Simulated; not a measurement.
# Cl6Cs2KCr, r2SCAN +U: a self-consistent calculation at fixed positions

Program: an electronic-structure code (development build), plane waves with its own PAW datasets. The cell is a known structure type with other elements put in, then strained and with its atoms displaced. It was generated, and needn't be a real material.

## Input

Lengths are in Å, energies in eV and positions fractional. Keys for the starting density, mixing and convergence are left out.

```yaml
crystal:
  lattice:
    - [0.140107, 5.111755, 5.084266]
    - [5.487251, 0.0497, 5.174673]
    - [5.416823, 5.131734, 0.120128]
  atoms:
    - { symbol: Cl, position: [0.761661, 0.214009, 0.248049] }
    - { symbol: Cl, position: [0.209388, 0.782957, 0.200542] }
    - { symbol: Cl, position: [0.225928, 0.788193, 0.800109] }
    - { symbol: Cl, position: [0.793604, 0.24162, 0.772014] }
    - { symbol: Cl, position: [0.194102, 0.235111, 0.776475] }
    - { symbol: Cl, position: [0.775315, 0.774227, 0.256385] }
    - { symbol: Cs, position: [0.26637, 0.242054, 0.261183] }
    - { symbol: Cs, position: [0.738877, 0.760114, 0.777326] }
    - { symbol: K, position: [0.495067, 0.505353, 0.545121] }
    - { symbol: Cr, position: [0.010462, 0.983137, 0.004452] }
kpoints:
  mp_grid: { grid: [3, 3, 3], shift: [0.0, 0.5, 0.5] }
magnetization:
  spin_polarized: true
scf:
  occupations: { method: fermi_dirac }
hamiltonian:
  pseudopotentials: { kind: paw }
  xc: r2scan
  hubbard:
    projectors: all-electron-ortho-atomic
    sites: [{ species: Cr, l: d, u_eff: 5.98 }]
    double_counting: amf
basis:
  ecutwfc: 500
```

## Result

- Free energy: -22819.2323 eV per cell, -2281.9232 eV per atom (its zero depends on the PAW datasets)
- Energy extrapolated to zero smearing: -22819.2323 eV per cell
- Valence electrons: 83
- k-points at the start of the run: 14
- Spin: collinear
- Total spin moment of the cell: about 1.0 μB

Electrons near each atom are the smooth valence density's integral over a sphere (radii in Å: Cl 1.28, Cs 1.40, K 1.40, Cr 1.40). The spheres may overlap, only waves up to 11 Å⁻¹ are summed, and the values aren't ionic charges. The spin moments are the program's own, from other spheres that don't overlap.

| Atom | Electrons | Spin moment, μB |
|---|---|---|
| Cl 1 | 6.25 | 0.01 |
| Cl 2 | 6.47 | 0.07 |
| Cl 3 | 6.38 | 0.01 |
| Cl 4 | 6.34 | 0.04 |
| Cl 5 | 6.34 | 0.01 |
| Cl 6 | 6.34 | 0.01 |
| Cs 7 | 6.68 | 0.00 |
| Cs 8 | 6.68 | 0.00 |
| K 9 | 7.91 | 0.00 |
| Cr 10 | 14.02 | 0.65 |

Eigenvalues of the Hubbard occupation matrices (spin up; spin down):

- Cr 10 3d: 0.07 0.28 0.31 0.98 0.98; 0.10 0.10 0.30 0.43 0.99

Long-wave Fourier components of the smooth valence density, as its integral over the cell times exp(-iG·r), in electrons:

| h k l | d, Å | Re | Im |
|---|---|---|---|
| 1 1 1 | 6.094 | 16.2 | 1.72 |
| 0 1 0 | 6.018 | 11.3 | 1.22 |
| 0 0 1 | 5.912 | 11.0 | 1.47 |
| 1 0 0 | 5.884 | 11.1 | -0.57 |
| 0 1 1 | 5.378 | 18.9 | 0.53 |
| 1 0 1 | 5.096 | 19.1 | -3.36 |
| 1 1 0 | 5.066 | 18.7 | -0.57 |
| 1 2 1 | 3.764 | 17.2 | -1.07 |
| 1 1 2 | 3.724 | 16.8 | -5.30 |
| 1 -1 0 | 3.675 | 16.4 | -1.36 |
| 1 0 -1 | 3.616 | 16.0 | -1.87 |
| 2 1 1 | 3.603 | 17.9 | -4.41 |
| 0 1 -1 | 3.583 | 15.7 | 5.70 |
| 1 2 2 | 3.260 | 7.56 | 4.67 |

This state isn't known to be the ground state.
